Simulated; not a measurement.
# Cu3SbSe4, PBE: a self-consistent calculation at fixed positions

Program: an electronic-structure code (development build), plane waves with its own PAW datasets. The cell is strained, with displaced atoms. It was generated, and needn't be a real material.

## Input

Lengths are in Å, energies in eV and positions fractional. Keys for the starting density, mixing and convergence are left out.

```yaml
crystal:
  lattice:
    - [-0.020271, 5.599897, 0.062945]
    - [5.67235, -0.020271, 0.014663]
    - [2.81143, 2.7271, -5.464072]
  atoms:
    - { symbol: Cu, position: [0.511525, 0.491634, 0.012293] }
    - { symbol: Sb, position: [0.974223, 0.95462, 0.008033] }
    - { symbol: Se, position: [0.61875, 0.642572, 0.242889] }
    - { symbol: Se, position: [0.357114, 0.870732, 0.761109] }
    - { symbol: Se, position: [0.14969, 0.104115, 0.297442] }
    - { symbol: Se, position: [0.858961, 0.382433, 0.737471] }
    - { symbol: Cu, position: [0.762842, 0.237088, 0.489281] }
    - { symbol: Cu, position: [0.22176, 0.73276, 0.558637] }
kpoints:
  mp_grid: { grid: [4, 4, 3], shift: [0.5, 0.5, 0.0] }
magnetization:
  spin_polarized: false
scf:
  occupations: { method: fermi_dirac }
  lower_state_search: "off"
hamiltonian:
  pseudopotentials: { kind: paw }
  xc: pbe
basis:
  ecutwfc: 420
```

## Result

- Free energy: -48235.5050 eV per cell, -6029.4381 eV per atom (its zero depends on the PAW datasets)
- Energy extrapolated to zero smearing: -48235.4821 eV per cell
- Valence electrons: 136
- k-points at the start of the run: 24
- Spin: not polarised

Electrons near each atom are the smooth valence density's integral over a sphere (radii in Å: Cu 1.40, Sb 1.40, Se 1.40). The spheres may overlap, only waves up to 11 Å⁻¹ are summed, and the values aren't ionic charges.

| Atom | Electrons |
|---|---|
| Cu 1 | 18.63 |
| Sb 2 | 13.44 |
| Se 3 | 15.41 |
| Se 4 | 15.37 |
| Se 5 | 15.11 |
| Se 6 | 15.12 |
| Cu 7 | 18.56 |
| Cu 8 | 18.90 |

Long-wave Fourier components of the smooth valence density, as its integral over the cell times exp(-iG·r), in electrons:

| h k l | d, Å | Re | Im |
|---|---|---|---|
| 0 0 1 | 5.502 | -7.49 | 3.66 |
| 0 1 0 | 5.053 | -4.46 | 5.44 |
| 1 0 0 | 5.036 | -2.69 | 1.49 |
| 0 1 1 | 5.031 | -12.6 | 5.35 |
| 1 0 1 | 4.945 | -7.37 | 8.04 |
| 1 -1 0 | 3.999 | -5.99 | -6.47 |
| 1 1 1 | 3.970 | -5.88 | 9.66 |
| 1 -1 -1 | 3.254 | 48.8 | 47.1 |
| 1 1 0 | 3.250 | 54.1 | -37.5 |
| 1 -1 1 | 3.216 | 51.8 | -53.5 |
| 1 1 2 | 3.190 | 55.7 | 38.8 |
| 1 0 -1 | 3.100 | -18.3 | -0.45 |
| 0 1 -1 | 3.088 | -3.00 | 8.28 |
| 0 1 2 | 3.072 | 8.38 | 4.90 |

This state isn't known to be the ground state.
